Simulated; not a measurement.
# CaO3Si, PBE: a self-consistent calculation at fixed positions

Program: an electronic-structure code (development build), plane waves with its own PAW datasets. The cell is strained, with displaced atoms. It was generated, and needn't be a real material.

## Input

Lengths are in Å, energies in eV and positions fractional. Keys for the starting density, mixing and convergence are left out.

```yaml
crystal:
  lattice:
    - [3.577972, 7.1e-05, -0.005689]
    - [7.1e-05, 3.51288, 0.000719]
    - [-0.005689, 0.000719, 3.557108]
  atoms:
    - { symbol: Ca, position: [0.511781, 0.514974, 0.470114] }
    - { symbol: O, position: [0.503006, 0.979266, 0.037296] }
    - { symbol: O, position: [0.037862, 0.514581, 0.926522] }
    - { symbol: O, position: [0.956665, 0.032954, 0.507808] }
    - { symbol: Si, position: [0.031316, 0.014085, 0.006042] }
kpoints:
  mp_grid: { grid: [5, 5, 5], shift: [0.5, 0.0, 0.0] }
magnetization:
  spin_polarized: false
scf:
  occupations: { method: fermi_dirac }
  lower_state_search: "off"
hamiltonian:
  pseudopotentials: { kind: paw }
  xc: pbe
basis:
  ecutwfc: 420
```

## Result

- Free energy: -4160.6142 eV per cell, -832.1228 eV per atom (its zero depends on the PAW datasets)
- Energy extrapolated to zero smearing: -4160.6142 eV per cell
- Valence electrons: 32
- k-points at the start of the run: 63
- Spin: not polarised

Electrons near each atom are the smooth valence density's integral over a sphere (radii in Å: Ca 1.40, O 0.95, Si 1.40). The spheres may overlap, only waves up to 11 Å⁻¹ are summed, and the values aren't ionic charges.

| Atom | Electrons |
|---|---|
| Ca 1 | 8.77 |
| O 2 | 5.94 |
| O 3 | 5.92 |
| O 4 | 5.91 |
| Si 5 | 6.36 |

Long-wave Fourier components of the smooth valence density, as the integral over the cell of the density times exp(-iG·r), in electrons:

| h k l | d, Å | Re | Im |
|---|---|---|---|
| 1 0 0 | 3.578 | -0.45 | 0.44 |
| 0 0 1 | 3.557 | -0.66 | 0.03 |
| 0 1 0 | 3.513 | -0.22 | 0.56 |
| 1 0 -1 | 2.527 | 0.47 | -6.08 |
| 1 0 1 | 2.519 | 1.34 | 1.39 |
| 1 1 0 | 2.507 | 1.38 | 0.14 |
| 1 -1 0 | 2.507 | 0.87 | 3.02 |
| 0 1 1 | 2.500 | 1.59 | -0.47 |
| 0 1 -1 | 2.499 | 1.43 | 2.80 |
| 1 -1 -1 | 2.051 | -12.1 | 0.52 |
| 1 1 -1 | 2.051 | -11.8 | 2.06 |
| 1 1 1 | 2.047 | -13.1 | -0.22 |
| 1 -1 1 | 2.047 | -12.4 | -1.94 |
| 2 0 0 | 1.789 | 9.97 | -0.35 |

This state isn't known to be the ground state.
